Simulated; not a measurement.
# SrS, PBE: a self-consistent calculation at fixed positions

Program: an electronic-structure code (development build), plane waves with its own PAW datasets. The cell is strained, with displaced atoms. It was generated, and needn't be a real material.

## Input

Lengths are in Å, energies in eV and positions fractional. Keys for the starting density, mixing and convergence are left out.

```yaml
crystal:
  lattice:
    - [0.00393, 2.961081, 2.970619]
    - [2.971446, 0.004904, 2.969645]
    - [2.968603, 2.957264, 0.007747]
  atoms:
    - { symbol: Sr, position: [0.991242, 0.010834, 0.012377] }
    - { symbol: S, position: [0.518868, 0.480457, 0.505437] }
kpoints:
  mp_grid: { grid: [5, 5, 5], shift: [0.0, 0.5, 0.0] }
magnetization:
  spin_polarized: false
scf:
  occupations: { method: fermi_dirac }
  lower_state_search: "off"
hamiltonian:
  pseudopotentials: { kind: paw }
  xc: pbe
basis:
  ecutwfc: 420
```

## Result

- Free energy: -4450.5499 eV per cell, -2225.2750 eV per atom (its zero depends on the PAW datasets)
- Energy extrapolated to zero smearing: -4450.5499 eV per cell
- Valence electrons: 16
- k-points at the start of the run: 63
- Spin: not polarised

Electrons near each atom are the smooth valence density's integral over a sphere (radii in Å: Sr 1.40, S 1.32). The spheres may overlap, only waves up to 11 Å⁻¹ are summed, and the values aren't ionic charges.

| Atom | Electrons |
|---|---|
| Sr 1 | 8.08 |
| S 2 | 5.40 |

Long-wave Fourier components of the smooth valence density, as the integral over the cell of the density times exp(-iG·r), in electrons:

| h k l | d, Å | Re | Im |
|---|---|---|---|
| 1 1 1 | 3.429 | 2.01 | -0.39 |
| 1 0 0 | 3.422 | 2.04 | 0.70 |
| 0 1 0 | 3.421 | 2.04 | -0.78 |
| 0 0 1 | 3.417 | 2.01 | -0.30 |
| 0 1 1 | 2.968 | 7.21 | -0.42 |
| 1 1 0 | 2.966 | 7.27 | -0.05 |
| 1 0 1 | 2.957 | 7.20 | -0.52 |
| 1 2 1 | 2.100 | 3.52 | -0.32 |
| 2 1 1 | 2.097 | 3.53 | -0.24 |
| 1 0 -1 | 2.096 | 3.51 | 0.26 |
| 1 1 2 | 2.095 | 3.49 | -0.49 |
| 1 -1 0 | 2.094 | 3.48 | 0.08 |
| 0 1 -1 | 2.091 | 3.50 | 0.17 |
| 2 2 1 | 1.791 | 1.34 | -0.17 |

This state isn't known to be the ground state.
